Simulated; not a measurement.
# Tl2Se4Al2, r2SCAN: a self-consistent calculation at fixed positions

Program: an electronic-structure code (development build), plane waves with its own PAW datasets. The cell is strained, with displaced atoms. It was generated, and needn't be a real material.

## Input

Lengths are in Å, energies in eV and positions fractional. Keys for the starting density, mixing and convergence are left out.

```yaml
crystal:
  lattice:
    - [0.010184, 0.003194, 6.469916]
    - [4.047201, -4.095435, 3.239451]
    - [4.053633, 4.11205, -3.22636]
  atoms:
    - { symbol: Tl, position: [0.227495, 0.004378, 0.999431] }
    - { symbol: Tl, position: [0.711538, 0.992104, 0.977045] }
    - { symbol: Se, position: [0.661895, 0.487565, 0.843116] }
    - { symbol: Se, position: [0.13241, 0.168979, 0.453339] }
    - { symbol: Se, position: [0.346592, 0.506661, 0.15972] }
    - { symbol: Se, position: [0.774914, 0.87958, 0.510092] }
    - { symbol: Al, position: [0.76832, 0.476074, 0.508653] }
    - { symbol: Al, position: [0.265914, 0.464433, 0.49347] }
kpoints:
  mp_grid: { grid: [4, 3, 3], shift: [0.5, 0.0, 0.0] }
magnetization:
  spin_polarized: false
scf:
  occupations: { method: fermi_dirac }
  lower_state_search: "off"
hamiltonian:
  pseudopotentials: { kind: paw }
  xc: r2scan
basis:
  ecutwfc: 500
```

## Result

- Free energy: -45916.1266 eV per cell, -5739.5158 eV per atom (its zero depends on the PAW datasets)
- Energy extrapolated to zero smearing: -45916.1265 eV per cell
- Valence electrons: 96
- k-points at the start of the run: 18
- Spin: not polarised

Electrons near each atom are the smooth valence density's integral over a sphere (radii in Å: Tl 1.40, Se 1.40, Al 1.40). The spheres may overlap, only waves up to 11 Å⁻¹ are summed, and the values aren't ionic charges.

| Atom | Electrons |
|---|---|
| Tl 1 | 11.18 |
| Tl 2 | 11.18 |
| Se 3 | 15.00 |
| Se 4 | 15.12 |
| Se 5 | 15.01 |
| Se 6 | 14.91 |
| Al 7 | 1.97 |
| Al 8 | 1.85 |

Long-wave Fourier components of the smooth valence density, as the integral over the cell of the density times exp(-iG·r), in electrons:

| h k l | d, Å | Re | Im |
|---|---|---|---|
| 0 0 1 | 5.778 | 5.21 | -1.78 |
| 0 1 0 | 5.755 | 6.60 | -3.53 |
| 1 0 0 | 5.084 | -4.70 | 3.72 |
| 1 1 -1 | 5.079 | 6.51 | 0.33 |
| 1 1 0 | 5.063 | 2.44 | -2.19 |
| 1 0 -1 | 5.048 | 4.39 | -1.53 |
| 0 1 -1 | 4.105 | -6.68 | 1.90 |
| 0 1 1 | 4.050 | -11.9 | 2.46 |
| 2 1 -1 | 3.235 | 28.6 | 1.74 |
| 1 0 1 | 3.194 | -36.7 | -4.89 |
| 1 1 -2 | 3.188 | -37.9 | 1.27 |
| 1 2 -1 | 3.184 | 28.2 | -2.99 |
| 1 -1 0 | 3.182 | 31.2 | 8.99 |
| 1 1 1 | 3.176 | 26.6 | 0.69 |

This state isn't known to be the ground state.
